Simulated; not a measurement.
# TeRb2Cl6, r2SCAN: a self-consistent calculation at fixed positions

Program: an electronic-structure code (development build), plane waves with its own PAW datasets. The cell is strained, with displaced atoms. It was generated, and needn't be a real material.

## Input

Lengths are in Å, energies in eV and positions fractional. Keys for the starting density, mixing and convergence are left out.

```yaml
crystal:
  lattice:
    - [0.000605, 5.117389, 5.19332]
    - [5.003881, 0.0729, 5.121025]
    - [5.085269, 5.126482, -0.008487]
  atoms:
    - { symbol: Te, position: [0.01273, 0.058395, 0.921998] }
    - { symbol: Rb, position: [0.212197, 0.242761, 0.308654] }
    - { symbol: Rb, position: [0.76954, 0.778833, 0.726368] }
    - { symbol: Cl, position: [0.763859, 0.299091, 0.192385] }
    - { symbol: Cl, position: [0.257522, 0.752871, 0.208068] }
    - { symbol: Cl, position: [0.21895, 0.754637, 0.750174] }
    - { symbol: Cl, position: [0.794464, 0.258751, 0.719144] }
    - { symbol: Cl, position: [0.236995, 0.244798, 0.70811] }
    - { symbol: Cl, position: [0.745027, 0.782168, 0.229014] }
kpoints:
  mp_grid: { grid: [3, 3, 3], shift: [0.0, 0.5, 0.5] }
magnetization:
  spin_polarized: false
scf:
  occupations: { method: cold, width: 0.0106 }
  lower_state_search: "off"
hamiltonian:
  pseudopotentials: { kind: paw }
  xc: r2scan
basis:
  ecutwfc: 500
```

## Result

- Free energy: -20062.7306 eV per cell, -2229.1923 eV per atom (its zero depends on the PAW datasets)
- Energy extrapolated to zero smearing: -20062.7306 eV per cell
- Valence electrons: 76
- k-points at the start of the run: 14
- Spin: not polarised

Electrons near each atom are the smooth valence density's integral over a sphere (radii in Å: Te 1.40, Rb 1.40, Cl 1.28). The spheres may overlap, only waves up to 11 Å⁻¹ are summed, and the values aren't ionic charges.

| Atom | Electrons |
|---|---|
| Te 1 | 14.38 |
| Rb 2 | 7.47 |
| Rb 3 | 7.44 |
| Cl 4 | 6.21 |
| Cl 5 | 6.21 |
| Cl 6 | 6.25 |
| Cl 7 | 6.43 |
| Cl 8 | 6.44 |
| Cl 9 | 6.20 |

Long-wave Fourier components of the smooth valence density, as the integral over the cell of the density times exp(-iG·r), in electrons:

| h k l | d, Å | Re | Im |
|---|---|---|---|
| 0 0 1 | 5.923 | 10.0 | 6.40 |
| 1 1 1 | 5.910 | 16.1 | 1.05 |
| 1 0 0 | 5.907 | 19.1 | -0.95 |
| 0 1 0 | 5.798 | 13.5 | -4.20 |
| 1 1 0 | 5.161 | 9.42 | -8.50 |
| 1 0 1 | 5.085 | 9.19 | 10.4 |
| 0 1 1 | 5.043 | 10.4 | 7.01 |
| 2 1 1 | 3.645 | 12.4 | -0.80 |
| 1 0 -1 | 3.636 | 9.13 | -5.20 |
| 1 1 2 | 3.610 | 9.83 | 1.70 |
| 0 1 -1 | 3.599 | 7.28 | -5.67 |
| 1 2 1 | 3.578 | 11.7 | -5.10 |
| 1 -1 0 | 3.552 | 11.5 | 4.65 |
| 2 1 0 | 3.121 | 7.68 | -5.93 |

This state isn't known to be the ground state.
